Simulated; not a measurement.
# ReO3, r2SCAN: a self-consistent calculation at fixed positions

Program: an electronic-structure code (development build), plane waves with its own PAW datasets. The cell matches entry 1010031 of the Crystallography Open Database, at 1.025 times its volume per atom.

## Input

Lengths are in Å, energies in eV and positions fractional. Keys for the starting density, mixing and convergence are left out.

```yaml
crystal:
  lattice:
    - [3.764886, 0.0, 0.0]
    - [0.0, 3.764886, 0.0]
    - [0.0, 0.0, 3.764886]
  atoms:
    - { symbol: Re, position: [0.0, 0.0, 0.0] }
    - { symbol: O, position: [0.5, 0.0, 0.0] }
    - { symbol: O, position: [0.0, 0.5, 0.0] }
    - { symbol: O, position: [0.0, 0.0, 0.5] }
kpoints:
  mp_grid: { grid: [5, 5, 5], shift: [0.5, 0.5, 0.5] }
magnetization:
  spin_polarized: false
scf:
  occupations: { method: cold, width: 0.2741 }
  lower_state_search: "off"
hamiltonian:
  pseudopotentials: { kind: paw }
  xc: r2scan
basis:
  ecutwfc: 500
```

## Result

- Free energy: -12585.9379 eV per cell, -3146.4845 eV per atom (its zero depends on the PAW datasets)
- Energy extrapolated to zero smearing: -12585.9333 eV per cell
- Valence electrons: 33
- k-points at the start of the run: 10
- Spin: not polarised

Electrons near each atom are the smooth valence density's integral over a sphere (radii in Å: Re 1.40, O 0.95). The spheres may overlap, only waves up to 11 Å⁻¹ are summed, and the values aren't ionic charges.

| Atom | Electrons |
|---|---|
| Re 1 | 14.85 |
| O 2 | 5.82 |
| O 3 | 5.82 |
| O 4 | 5.82 |

Long-wave Fourier components of the smooth valence density, as its integral over the cell times exp(-iG·r), in electrons:

| h k l | d, Å | Re | Im |
|---|---|---|---|
| 0 0 1 | 3.765 | 14.6 | 0.00 |
| 0 1 0 | 3.765 | 14.6 | 0.00 |
| 1 0 0 | 3.765 | 14.6 | 0.00 |
| 0 1 1 | 2.662 | 2.85 | 0.00 |
| 0 1 -1 | 2.662 | 2.85 | 0.00 |
| 1 0 1 | 2.662 | 2.85 | 0.00 |
| 1 0 -1 | 2.662 | 2.85 | 0.00 |
| 1 1 0 | 2.662 | 2.85 | 0.00 |
| 1 -1 0 | 2.662 | 2.85 | 0.00 |
| 1 1 1 | 2.174 | -4.81 | 0.00 |
| 1 1 -1 | 2.174 | -4.81 | 0.00 |
| 1 -1 1 | 2.174 | -4.81 | 0.00 |
| 1 -1 -1 | 2.174 | -4.81 | 0.00 |
| 0 0 2 | 1.882 | 12.4 | 0.00 |

This state isn't known to be the ground state.
